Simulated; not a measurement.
# NaCl, PBE: a self-consistent calculation at fixed positions

Program: an electronic-structure code (development build), plane waves with its own PAW datasets. The cell is a known structure type with other elements put in, then strained and with its atoms displaced. It was generated, and needn't be a real material.

## Input

Lengths are in Å, energies in eV and positions fractional. Keys for the starting density, mixing and convergence are left out.

```yaml
crystal:
  lattice:
    - [0.013129, 2.69628, 2.68646]
    - [2.688957, 0.005252, 2.694337]
    - [2.691394, 2.706594, 0.002815]
  atoms:
    - { symbol: Na, position: [0.985982, 0.970468, 0.043346] }
    - { symbol: Cl, position: [0.456297, 0.576501, 0.46802] }
kpoints:
  mp_grid: { grid: [6, 6, 6], shift: [0.5, 0.5, 0.5] }
magnetization:
  spin_polarized: false
scf:
  occupations: { method: fermi_dirac }
  lower_state_search: "off"
hamiltonian:
  pseudopotentials: { kind: paw }
  xc: pbe
basis:
  ecutwfc: 420
```

## Result

- Free energy: -2569.2684 eV per cell, -1284.6342 eV per atom (its zero depends on the PAW datasets)
- Energy extrapolated to zero smearing: -2569.2684 eV per cell
- Valence electrons: 16
- k-points at the start of the run: 108
- Spin: not polarised

Electrons near each atom are the smooth valence density's integral over a sphere (radii in Å: Na 1.40, Cl 1.28). The spheres may overlap, only waves up to 11 Å⁻¹ are summed, and the values aren't ionic charges.

| Atom | Electrons |
|---|---|
| Na 1 | 8.46 |
| Cl 2 | 6.31 |

Long-wave Fourier components of the smooth valence density, as its integral over the cell times exp(-iG·r), in electrons:

| h k l | d, Å | Re | Im |
|---|---|---|---|
| 1 1 1 | 3.115 | 2.99 | 0.03 |
| 0 0 1 | 3.110 | 2.83 | -2.59 |
| 0 1 0 | 3.107 | 3.32 | 3.01 |
| 1 0 0 | 3.095 | 3.13 | -0.43 |
| 1 0 1 | 2.699 | 8.93 | 0.22 |
| 1 1 0 | 2.689 | 9.04 | 1.10 |
| 0 1 1 | 2.684 | 9.19 | -1.37 |
| 1 1 2 | 1.909 | 6.07 | -1.15 |
| 0 1 -1 | 1.907 | 5.49 | 1.54 |
| 1 2 1 | 1.903 | 6.04 | 0.42 |
| 2 1 1 | 1.903 | 6.19 | 0.76 |
| 1 -1 0 | 1.897 | 5.90 | 0.28 |
| 1 0 -1 | 1.896 | 5.89 | 1.88 |
| 1 0 2 | 1.629 | 3.60 | -2.25 |

This state isn't known to be the ground state.
